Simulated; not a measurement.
# Cu2P2Li4, a composed functional: a self-consistent calculation at fixed positions

Program: an electronic-structure code (development build), plane waves with its own PAW datasets. The cell is strained, with displaced atoms. It was generated, and needn't be a real material.

## Input

Lengths are in Å, energies in eV and positions fractional. Keys for the starting density, mixing and convergence are left out.

```yaml
crystal:
  lattice:
    - [4.192613, -0.003782, 0.00506]
    - [-2.099582, 3.601373, -0.007059]
    - [0.009635, -0.009958, 7.908959]
  atoms:
    - { symbol: Cu, position: [0.93379, 0.967019, 0.282778] }
    - { symbol: Cu, position: [0.002258, 0.994017, 0.767034] }
    - { symbol: P, position: [0.635525, 0.365599, 0.230593] }
    - { symbol: P, position: [0.260419, 0.632443, 0.774866] }
    - { symbol: Li, position: [0.68584, 0.364613, 0.578804] }
    - { symbol: Li, position: [0.290706, 0.625341, 0.099371] }
    - { symbol: Li, position: [0.709435, 0.402056, 0.877947] }
    - { symbol: Li, position: [0.288384, 0.609497, 0.427776] }
kpoints:
  mp_grid: { grid: [5, 5, 3], shift: [0.0, 0.5, 0.0] }
magnetization:
  spin_polarized: false
scf:
  occupations: { method: gaussian, width: 0.0528 }
  lower_state_search: "off"
hamiltonian:
  pseudopotentials: { kind: paw }
  xc:
    exchange: { pbe: { weight: 1.0, kappa: 0.913, mu: 0.1278 } }
    correlation: lda
basis:
  ecutwfc: 420
```

## Result

- Free energy: -15568.9408 eV per cell, -1946.1176 eV per atom (its zero depends on the PAW datasets)
- Energy extrapolated to zero smearing: -15568.9401 eV per cell
- Valence electrons: 60
- k-points at the start of the run: 38
- Spin: not polarised

Electrons near each atom are the smooth valence density's integral over a sphere (radii in Å: Cu 1.40, P 1.39, Li 1.40). The spheres may overlap, only waves up to 11 Å⁻¹ are summed, and the values aren't ionic charges.

| Atom | Electrons |
|---|---|
| Cu 1 | 18.63 |
| Cu 2 | 18.68 |
| P 3 | 4.63 |
| P 4 | 4.71 |
| Li 5 | 2.68 |
| Li 6 | 2.82 |
| Li 7 | 3.16 |
| Li 8 | 2.76 |

Long-wave Fourier components of the smooth valence density, as the integral over the cell of the density times exp(-iG·r), in electrons:

| h k l | d, Å | Re | Im |
|---|---|---|---|
| 0 0 1 | 7.909 | -1.20 | 0.63 |
| 0 0 2 | 3.954 | -33.0 | 10.2 |
| 1 -1 0 | 3.626 | 25.4 | 1.59 |
| 1 0 0 | 3.620 | 25.9 | 5.39 |
| 0 1 0 | 3.599 | 21.5 | 3.87 |
| 1 -1 1 | 3.300 | 2.44 | -1.43 |
| 1 0 1 | 3.293 | 4.88 | 1.18 |
| 1 -1 -1 | 3.292 | -5.48 | -0.05 |
| 1 0 -1 | 3.291 | -7.04 | -4.11 |
| 0 1 -1 | 3.279 | -3.69 | -0.31 |
| 0 1 1 | 3.273 | 0.43 | 0.20 |
| 1 -1 2 | 2.677 | -27.0 | 7.29 |
| 1 0 2 | 2.671 | -27.0 | 3.11 |
| 1 0 -2 | 2.669 | -22.7 | -13.6 |

This state isn't known to be the ground state.
